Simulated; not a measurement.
# Ga2Ru2, a composed functional: a self-consistent calculation at fixed positions

Program: an electronic-structure code (development build), plane waves with its own PAW datasets. The cell is disordered. It was generated, and needn't be a real material.

## Input

Lengths are in Å, energies in eV and positions fractional. Keys for the starting density, mixing and convergence are left out.

```yaml
crystal:
  lattice:
    - [4.054317, 0.152286, -0.02259]
    - [0.426874, 4.258268, 0.990799]
    - [-0.377156, -0.750763, 3.396228]
  atoms:
    - { symbol: Ga, position: [0.759178, 0.239092, 0.057429] }
    - { symbol: Ga, position: [0.17213, 0.174276, 0.629124] }
    - { symbol: Ru, position: [0.901683, 0.702082, 0.722476] }
    - { symbol: Ru, position: [0.423717, 0.812358, 0.167525] }
kpoints:
  mp_grid: { grid: [5, 4, 5], shift: [0.0, 0.0, 0.5] }
magnetization:
  spin_polarized: false
scf:
  occupations: { method: fermi_dirac }
  lower_state_search: "off"
hamiltonian:
  pseudopotentials: { kind: paw }
  xc:
    exchange: { pbe: { weight: 1.0, kappa: 1.253, mu: 0.1577 } }
    correlation: { pbe: { weight: 1.0, beta: 0.034 } }
basis:
  ecutwfc: 420
```

## Result

- Free energy: -19233.5428 eV per cell, -4808.3857 eV per atom (its zero depends on the PAW datasets)
- Energy extrapolated to zero smearing: -19233.4735 eV per cell
- Valence electrons: 58
- k-points at the start of the run: 51
- Spin: not polarised

Electrons near each atom are the smooth valence density's integral over a sphere (radii in Å: Ga 1.40, Ru 1.40). The spheres may overlap, only waves up to 11 Å⁻¹ are summed, and the values aren't ionic charges.

| Atom | Electrons |
|---|---|
| Ga 1 | 12.38 |
| Ga 2 | 12.58 |
| Ru 3 | 15.31 |
| Ru 4 | 15.29 |

Long-wave Fourier components of the smooth valence density, as the integral over the cell of the density times exp(-iG·r), in electrons:

| h k l | d, Å | Re | Im |
|---|---|---|---|
| 0 1 0 | 4.354 | 6.70 | 3.18 |
| 1 0 0 | 3.991 | 4.61 | 2.58 |
| 0 0 1 | 3.472 | 5.96 | 4.93 |
| 1 1 0 | 3.159 | -3.23 | -11.5 |
| 1 0 -1 | 2.795 | -7.49 | -6.53 |
| 1 -1 0 | 2.764 | -4.03 | -1.53 |
| 0 1 1 | 2.737 | 1.23 | -3.09 |
| 0 1 -1 | 2.693 | -1.31 | 2.68 |
| 1 0 1 | 2.474 | -6.36 | 24.9 |
| 1 1 -1 | 2.442 | 18.4 | 12.7 |
| 1 -1 -1 | 2.271 | -26.1 | -10.8 |
| 1 1 1 | 2.244 | 5.69 | -11.4 |
| 0 2 0 | 2.177 | -21.5 | -6.05 |
| 1 -1 1 | 2.069 | -4.82 | 17.2 |

This state isn't known to be the ground state.
